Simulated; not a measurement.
# Mn2In2Ni3Os, r2SCAN: a self-consistent calculation at fixed positions

Program: an electronic-structure code (development build), plane waves with its own PAW datasets. The cell is a crystal's, with a point defect. It was generated, and needn't be a real material.

## Input

Lengths are in Å, energies in eV and positions fractional. Keys for the starting density, mixing and convergence are left out.

```yaml
crystal:
  lattice:
    - [-3.068768, 0.002195, 3.051383]
    - [3.087196, 0.016494, 3.06981]
    - [0.014299, 6.161494, 0.018689]
  atoms:
    - { symbol: Mn, position: [0.003149, 0.983913, 0.5353] }
    - { symbol: Mn, position: [0.510633, 0.509786, 0.010611] }
    - { symbol: In, position: [0.026247, 0.99029, 0.98399] }
    - { symbol: In, position: [0.468277, 0.561839, 0.506117] }
    - { symbol: Ni, position: [0.060734, 0.523117, 0.240776] }
    - { symbol: Os, position: [0.505794, 0.973581, 0.742699] }
    - { symbol: Ni, position: [0.990104, 0.497485, 0.735889] }
    - { symbol: Ni, position: [0.496514, 0.033076, 0.236984] }
kpoints:
  mp_grid: { grid: [4, 4, 3], shift: [0.0, 0.0, 0.0] }
magnetization:
  spin_polarized: false
scf:
  occupations: { method: fermi_dirac, width: 0.0218 }
  lower_state_search: "off"
hamiltonian:
  pseudopotentials: { kind: paw }
  xc: r2scan
basis:
  ecutwfc: 500
```

## Result

- Free energy: -47959.2697 eV per cell, -5994.9087 eV per atom (its zero depends on the PAW datasets)
- Energy extrapolated to zero smearing: -47959.2592 eV per cell
- Valence electrons: 126
- k-points at the start of the run: 26
- Spin: not polarised

Electrons near each atom are the smooth valence density's integral over a sphere (radii in Å: Mn 1.40, In 1.40, Ni 1.38, Os 1.40). The spheres may overlap, only waves up to 11 Å⁻¹ are summed, and the values aren't ionic charges.

| Atom | Electrons |
|---|---|
| Mn 1 | 14.61 |
| Mn 2 | 14.45 |
| In 3 | 11.83 |
| In 4 | 12.02 |
| Ni 5 | 17.65 |
| Os 6 | 15.10 |
| Ni 7 | 17.76 |
| Ni 8 | 17.57 |

Long-wave Fourier components of the smooth valence density, as its integral over the cell times exp(-iG·r), in electrons:

| h k l | d, Å | Re | Im |
|---|---|---|---|
| 0 0 1 | 6.161 | 0.47 | 0.77 |
| 0 1 0 | 4.354 | -3.21 | 7.14 |
| 1 0 0 | 4.327 | 2.51 | -7.72 |
| 0 1 1 | 3.568 | -7.55 | -3.50 |
| 1 0 1 | 3.543 | -13.5 | 9.69 |
| 0 1 -1 | 3.543 | -1.89 | -3.18 |
| 1 0 -1 | 3.540 | 0.00 | -8.02 |
| 0 0 2 | 3.081 | -15.0 | -12.2 |
| 1 -1 0 | 3.078 | -14.8 | 2.58 |
| 1 1 0 | 3.061 | -12.3 | 4.46 |
| 1 -1 -1 | 2.759 | 1.75 | -11.1 |
| 1 -1 1 | 2.748 | 0.30 | 2.27 |
| 1 1 1 | 2.748 | 11.0 | 4.64 |
| 1 1 -1 | 2.734 | -10.9 | -6.10 |

This state isn't known to be the ground state.
